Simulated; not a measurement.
# O2Co2Rb2, a composed functional: a self-consistent calculation at fixed positions

Program: an electronic-structure code (development build), plane waves with its own PAW datasets. The cell is a known structure type with other elements put in, at an estimated volume. It was generated, and needn't be a real material.

## Input

Lengths are in Å, energies in eV and positions fractional. Keys for the starting density, mixing and convergence are left out.

```yaml
crystal:
  lattice:
    - [5.75255399, 0.0, 0.0]
    - [2.87627649, -4.99191799, 0.0]
    - [0.0, 0.0, -4.95973669]
  atoms:
    - { symbol: O, position: [0.8739, 0.2522, 0.75] }
    - { symbol: O, position: [0.1261, 0.7478, 0.25] }
    - { symbol: Co, position: [0.0, 0.0, 0.0], spin: 3.0 }
    - { symbol: Co, position: [0.0, 0.0, 0.5], spin: -3.0 }
    - { symbol: Rb, position: [0.3285, 0.343, 0.75] }
    - { symbol: Rb, position: [0.6715, 0.657, 0.25] }
kpoints:
  mp_grid: { grid: [4, 4, 4], shift: [0, 0, 0] }
magnetization:
  spin_polarized: true
scf:
  occupations: { method: fermi_dirac }
hamiltonian:
  pseudopotentials: { kind: paw }
  xc:
    exchange: pbe
    correlation: pbe
    exx: { coeff: 0.318, omega: 0.138 }
basis:
  ecutwfc: 420
```

## Result

- Free energy: -17924.8150 eV per cell, -2987.4692 eV per atom (its zero depends on the PAW datasets)
- Energy extrapolated to zero smearing: -17924.8150 eV per cell
- Valence electrons: 64
- k-points at the start of the run: 24
- Spin: collinear
- Total spin moment of the cell: about 0.0 μB

Electrons near each atom are the smooth valence density's integral over a sphere (radii in Å: O 0.95, Co 1.39, Rb 1.40). The spheres may overlap, only waves up to 11 Å⁻¹ are summed, and the values aren't ionic charges. The spin moments are the program's own, from other spheres that don't overlap.

| Atom | Electrons | Spin moment, μB |
|---|---|---|
| O 1 | 5.79 | 0.00 |
| O 2 | 5.79 | 0.00 |
| Co 3 | 17.39 | 1.84 |
| Co 4 | 17.39 | -1.84 |
| Rb 5 | 7.46 | 0.00 |
| Rb 6 | 7.46 | 0.00 |

Long-wave Fourier components of the smooth valence density, as its integral over the cell times exp(-iG·r), in electrons:

| h k l | d, Å | Re | Im |
|---|---|---|---|
| 0 1 0 | 4.992 | 22.7 | 0.00 |
| 1 1 0 | 4.984 | 31.8 | 0.00 |
| 1 0 0 | 4.984 | 31.8 | 0.00 |
| 0 1 1 | 3.518 | 18.2 | 0.00 |
| 0 1 -1 | 3.518 | -18.2 | 0.00 |
| 1 0 1 | 3.516 | 1.78 | 0.00 |
| 1 0 -1 | 3.516 | -1.78 | 0.00 |
| 1 1 1 | 3.516 | -1.78 | 0.00 |
| 1 1 -1 | 3.516 | 1.78 | 0.00 |
| 1 2 0 | 2.881 | 26.0 | 0.00 |
| 1 -1 0 | 2.881 | 26.0 | 0.00 |
| 2 1 0 | 2.876 | 41.0 | 0.00 |
| 0 2 0 | 2.496 | 12.3 | 0.00 |
| 2 2 0 | 2.492 | 18.8 | 0.00 |

This state isn't known to be the ground state.
